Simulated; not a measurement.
# IrRb4F12, r2SCAN: a self-consistent calculation at fixed positions

Program: an electronic-structure code (development build), plane waves with its own PAW datasets. The cell is a crystal's, with a point defect. It was generated, and needn't be a real material.

## Input

Lengths are in Å, energies in eV and positions fractional. Keys for the starting density, mixing and convergence are left out.

```yaml
crystal:
  lattice:
    - [2.738966, 5.157582, 0.068644]
    - [-3.080835, 5.35496, 2.0e-06]
    - [0.110206, 0.063631, 10.083804]
  atoms:
    - { symbol: Ir, position: [0.987381, 0.024539, 0.755334] }
    - { symbol: Rb, position: [0.688098, 0.660573, 0.098597] }
    - { symbol: Rb, position: [0.646769, 0.674541, 0.602714] }
    - { symbol: Rb, position: [0.307501, 0.335343, 0.399139] }
    - { symbol: Rb, position: [0.330103, 0.341997, 0.898818] }
    - { symbol: F, position: [0.177352, 0.148936, 0.138882] }
    - { symbol: F, position: [0.143733, 0.1548, 0.636973] }
    - { symbol: F, position: [0.689886, 0.153707, 0.147642] }
    - { symbol: F, position: [0.683769, 0.153197, 0.64179] }
    - { symbol: F, position: [0.161587, 0.691004, 0.141013] }
    - { symbol: F, position: [0.148671, 0.704295, 0.632975] }
    - { symbol: F, position: [0.333037, 0.828151, 0.349766] }
    - { symbol: F, position: [0.310279, 0.861141, 0.85754] }
    - { symbol: F, position: [0.827071, 0.854915, 0.367017] }
    - { symbol: F, position: [0.84062, 0.840577, 0.863932] }
    - { symbol: F, position: [0.848906, 0.310221, 0.381038] }
    - { symbol: F, position: [0.849079, 0.294529, 0.867723] }
kpoints:
  mp_grid: { grid: [4, 4, 2], shift: [0.0, 0.0, 0.0] }
magnetization:
  spin_polarized: false
scf:
  occupations: { method: fermi_dirac }
  lower_state_search: "off"
hamiltonian:
  pseudopotentials: { kind: paw }
  xc: r2scan
basis:
  ecutwfc: 500
```

## Result

- Free energy: -34772.4807 eV per cell, -2045.4400 eV per atom (its zero depends on the PAW datasets)
- Energy extrapolated to zero smearing: -34771.9795 eV per cell
- Valence electrons: 137
- k-points at the start of the run: 20
- Spin: not polarised

Electrons near each atom are the smooth valence density's integral over a sphere (radii in Å: Ir 1.40, Rb 1.40, F 0.96). The spheres may overlap, only waves up to 11 Å⁻¹ are summed, and the values aren't ionic charges.

| Atom | Electrons |
|---|---|
| Ir 1 | 16.56 |
| Rb 2 | 7.44 |
| Rb 3 | 7.46 |
| Rb 4 | 7.45 |
| Rb 5 | 7.45 |
| F 6 | 6.47 |
| F 7 | 6.73 |
| F 8 | 6.44 |
| F 9 | 6.71 |
| F 10 | 6.46 |
| F 11 | 6.67 |
| F 12 | 6.44 |
| F 13 | 6.72 |
| F 14 | 6.46 |
| F 15 | 6.68 |
| F 16 | 6.47 |
| F 17 | 6.79 |

Long-wave Fourier components of the smooth valence density, as its integral over the cell times exp(-iG·r), in electrons:

| h k l | d, Å | Re | Im |
|---|---|---|---|
| 0 0 1 | 10.081 | -0.17 | 15.5 |
| 1 1 0 | 5.247 | 18.2 | -1.88 |
| 0 1 0 | 5.232 | 21.3 | -1.68 |
| 0 0 2 | 5.040 | -17.8 | 0.98 |
| 1 0 0 | 4.945 | 19.1 | 0.86 |
| 1 1 1 | 4.681 | 1.06 | 15.3 |
| 0 1 -1 | 4.671 | -1.85 | -13.8 |
| 1 1 -1 | 4.628 | -1.72 | -13.5 |
| 0 1 1 | 4.617 | 3.03 | 13.8 |
| 1 0 1 | 4.487 | -1.33 | 13.0 |
| 1 0 -1 | 4.394 | 1.90 | -13.9 |
| 1 1 2 | 3.661 | -17.1 | -0.71 |
| 0 1 -2 | 3.656 | -20.3 | 0.17 |
| 1 1 -2 | 3.610 | -17.8 | 0.87 |

This state isn't known to be the ground state.
